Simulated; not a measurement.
# Na2Fe2F5, PBE: a self-consistent calculation at fixed positions

Program: an electronic-structure code (development build), plane waves with its own PAW datasets. The cell is a crystal's, with a point defect. It was generated, and needn't be a real material.

## Input

Lengths are in Å, energies in eV and positions fractional. Keys for the starting density, mixing and convergence are left out.

```yaml
crystal:
  lattice:
    - [3.085245, -0.027559, 0.019429]
    - [1.587454, -4.975188, 0.041868]
    - [-0.046184, 0.046985, -7.302142]
  atoms:
    - { symbol: Na, position: [0.749129, 0.532855, 0.769732] }
    - { symbol: Na, position: [0.20287, 0.523178, 0.244325] }
    - { symbol: Fe, position: [0.009368, 0.989655, 0.004386] }
    - { symbol: Fe, position: [0.013927, 0.066817, 0.488968] }
    - { symbol: F, position: [0.105667, 0.788432, 0.785289] }
    - { symbol: F, position: [0.887394, 0.200322, 0.259507] }
    - { symbol: F, position: [0.289856, 0.278273, 0.524988] }
    - { symbol: F, position: [0.401902, 0.255163, 0.928995] }
    - { symbol: F, position: [0.703899, 0.718318, 0.419197] }
kpoints:
  mp_grid: { grid: [6, 4, 3], shift: [0.5, 0.0, 0.5] }
magnetization:
  spin_polarized: false
scf:
  occupations: { method: fermi_dirac }
  lower_state_search: "off"
hamiltonian:
  pseudopotentials: { kind: paw }
  xc: pbe
total_charge: 2
basis:
  ecutwfc: 420
```

## Result

- Free energy: -15986.3567 eV per cell, -1776.2619 eV per atom (its zero depends on the PAW datasets)
- Energy extrapolated to zero smearing: -15986.1104 eV per cell
- Valence electrons: 83
- k-points at the start of the run: 36
- Spin: not polarised

Electrons near each atom are the smooth valence density's integral over a sphere (radii in Å: Na 1.40, Fe 1.40, F 0.96). The spheres may overlap, only waves up to 11 Å⁻¹ are summed, and the values aren't ionic charges.

| Atom | Electrons |
|---|---|
| Na 1 | 8.61 |
| Na 2 | 8.49 |
| Fe 3 | 15.20 |
| Fe 4 | 16.35 |
| F 5 | 6.67 |
| F 6 | 6.68 |
| F 7 | 6.77 |
| F 8 | 6.59 |
| F 9 | 6.58 |

Long-wave Fourier components of the smooth valence density, as its integral over the cell times exp(-iG·r), in electrons:

| h k l | d, Å | Re | Im |
|---|---|---|---|
| 0 0 1 | 7.301 | -4.07 | -0.94 |
| 0 1 0 | 4.960 | 11.6 | -8.18 |
| 0 1 -1 | 4.128 | 8.21 | 4.09 |
| 0 1 1 | 4.079 | -3.73 | 1.75 |
| 0 0 2 | 3.651 | 11.4 | 13.6 |
| 1 1 0 | 2.961 | 14.7 | -0.54 |
| 0 1 -2 | 2.958 | 32.9 | -11.1 |
| 1 0 0 | 2.931 | 25.0 | -4.27 |
| 0 1 2 | 2.922 | 26.2 | -11.6 |
| 1 1 -1 | 2.759 | 4.89 | 11.0 |
| 1 1 1 | 2.729 | 10.9 | 8.09 |
| 1 0 -1 | 2.728 | 1.26 | 2.03 |
| 1 0 1 | 2.712 | -2.14 | -6.30 |
| 0 2 0 | 2.480 | 6.14 | -10.9 |

This state isn't known to be the ground state.
